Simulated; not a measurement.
# PdLi2O2, a composed functional: a self-consistent calculation at fixed positions

Program: an electronic-structure code (development build), plane waves with its own PAW datasets. The cell is strained, with displaced atoms. It was generated, and needn't be a real material.

## Input

Lengths are in Å, energies in eV and positions fractional. Keys for the starting density, mixing and convergence are left out.

```yaml
crystal:
  lattice:
    - [0.029374, 3.015045, 0.01656]
    - [3.784669, 0.036927, 0.016339]
    - [1.886589, 1.499952, -4.713269]
  atoms:
    - { symbol: Pd, position: [0.954831, 0.032611, 0.998243], spin: 1.0 }
    - { symbol: Li, position: [0.307813, 0.269206, 0.452033] }
    - { symbol: Li, position: [0.671993, 0.758133, 0.526269] }
    - { symbol: O, position: [0.738807, 0.239865, 0.693489] }
    - { symbol: O, position: [0.357296, 0.857387, 0.317571] }
kpoints:
  mp_grid: { grid: [4, 3, 2], shift: [0, 0, 0] }
magnetization:
  spin_polarized: true
scf:
  occupations: { method: fermi_dirac }
hamiltonian:
  pseudopotentials: { kind: paw }
  xc:
    exchange: pbe
    correlation: pbe
    exx: { coeff: 0.43, omega: 0.261 }
basis:
  ecutwfc: 420
```

## Result

The hybrid ran on the mesh above. Its free energy and density were then corrected to a 6×5×4 mesh, by adding the change that a PBE run showed between the two meshes.

- Free energy: -8521.4982 eV per cell, -1704.2996 eV per atom (its zero depends on the PAW datasets)
- Valence electrons: 36
- k-points at the start of the run: 14
- Spin: collinear, with every site's spin moment under 0.01 μB

Electrons near each atom are the smooth valence density's integral over a sphere (radii in Å: Pd 1.40, Li 1.40, O 0.95). The spheres may overlap, only waves up to 11 Å⁻¹ are summed, and the values aren't ionic charges.

| Atom | Electrons |
|---|---|
| Pd 1 | 17.59 |
| Li 2 | 3.98 |
| Li 3 | 4.77 |
| O 4 | 5.81 |
| O 5 | 5.77 |

Long-wave Fourier components of the smooth valence density, as the integral over the cell of the density times exp(-iG·r), in electrons:

| h k l | d, Å | Re | Im |
|---|---|---|---|
| 0 0 1 | 4.729 | 6.09 | -0.02 |
| 0 1 0 | 3.524 | 15.8 | -3.65 |
| 0 1 1 | 3.503 | 18.5 | -4.89 |
| 1 0 0 | 2.881 | 6.22 | 4.03 |
| 1 0 1 | 2.863 | 5.39 | 5.50 |
| 0 1 -1 | 2.432 | 2.78 | -0.09 |
| 0 1 2 | 2.412 | 4.13 | 0.94 |
| 1 1 1 | 2.380 | 7.08 | 5.09 |
| 0 0 2 | 2.365 | 7.15 | 0.97 |
| 1 -1 0 | 2.336 | 3.74 | 4.73 |
| 1 0 -1 | 2.191 | 16.9 | 0.49 |
| 1 0 2 | 2.167 | 14.0 | 0.23 |
| 1 1 0 | 2.138 | 9.35 | -2.12 |
| 1 1 2 | 2.115 | 4.69 | 0.59 |

This state isn't known to be the ground state.
